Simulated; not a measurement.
# Si4Hf4Rh4, a composed functional: a self-consistent calculation at fixed positions

Program: an electronic-structure code (development build), plane waves with its own PAW datasets. The cell is a known structure type with other elements put in, at an estimated volume. It was generated, and needn't be a real material.

## Input

Lengths are in Å, energies in eV and positions fractional. Keys for the starting density, mixing and convergence are left out.

```yaml
crystal:
  lattice:
    - [6.494236, 0.0, 0.0]
    - [0.0, 3.850529, 0.0]
    - [0.0, 0.0, 7.443233]
  atoms:
    - { symbol: Si, position: [0.7573, 0.25, 0.6223] }
    - { symbol: Si, position: [0.7427, 0.75, 0.1223] }
    - { symbol: Si, position: [0.2573, 0.25, 0.8777] }
    - { symbol: Si, position: [0.2427, 0.75, 0.3777] }
    - { symbol: Hf, position: [0.0257, 0.25, 0.1779] }
    - { symbol: Hf, position: [0.4743, 0.75, 0.6779] }
    - { symbol: Hf, position: [0.5257, 0.25, 0.3221] }
    - { symbol: Hf, position: [0.9743, 0.75, 0.8221] }
    - { symbol: Rh, position: [0.1448, 0.25, 0.5631] }
    - { symbol: Rh, position: [0.3552, 0.75, 0.0631] }
    - { symbol: Rh, position: [0.6448, 0.25, 0.9369] }
    - { symbol: Rh, position: [0.8552, 0.75, 0.4369] }
kpoints:
  mp_grid: { grid: [3, 5, 3], shift: [0.5, 0.5, 0.5] }
magnetization:
  spin_polarized: false
scf:
  occupations: { method: fermi_dirac }
  lower_state_search: "off"
hamiltonian:
  pseudopotentials: { kind: paw }
  xc: { exchange: { rpw86: 0.86, pbe: 0.14 }, correlation: pbe }
basis:
  ecutwfc: 420
```

## Result

- Free energy: -91488.3952 eV per cell, -7624.0329 eV per atom (its zero depends on the PAW datasets)
- Energy extrapolated to zero smearing: -91488.2539 eV per cell
- Valence electrons: 188
- k-points at the start of the run: 12
- Spin: not polarised

Electrons near each atom are the smooth valence density's integral over a sphere (radii in Å: Si 1.40, Hf 1.40, Rh 1.40). The spheres may overlap, only waves up to 11 Å⁻¹ are summed, and the values aren't ionic charges.

| Atom | Electrons |
|---|---|
| Si 1 | 3.96 |
| Si 2 | 3.96 |
| Si 3 | 3.96 |
| Si 4 | 3.96 |
| Hf 5 | 24.07 |
| Hf 6 | 24.07 |
| Hf 7 | 24.07 |
| Hf 8 | 24.07 |
| Rh 9 | 16.55 |
| Rh 10 | 16.55 |
| Rh 11 | 16.55 |
| Rh 12 | 16.55 |

Long-wave Fourier components of the smooth valence density, as its integral over the cell times exp(-iG·r), in electrons:

| h k l | d, Å | Re | Im |
|---|---|---|---|
| 1 0 1 | 4.894 | 5.55 | 0.00 |
| 1 0 -1 | 4.894 | 5.55 | 0.00 |
| 0 0 2 | 3.722 | -13.2 | 0.00 |
| 0 1 1 | 3.420 | -45.0 | 0.00 |
| 0 1 -1 | 3.420 | 45.0 | 0.00 |
| 2 0 0 | 3.247 | 52.5 | 0.00 |
| 1 0 2 | 3.229 | -29.4 | 0.00 |
| 1 0 -2 | 3.229 | 29.4 | 0.00 |
| 1 1 1 | 3.026 | 23.3 | 0.00 |
| 1 1 -1 | 3.026 | 23.3 | 0.00 |
| 1 -1 1 | 3.026 | -23.3 | 0.00 |
| 1 -1 -1 | 3.026 | -23.3 | 0.00 |
| 2 0 1 | 2.976 | -4.01 | 0.00 |
| 2 0 -1 | 2.976 | 4.01 | 0.00 |

This state isn't known to be the ground state.
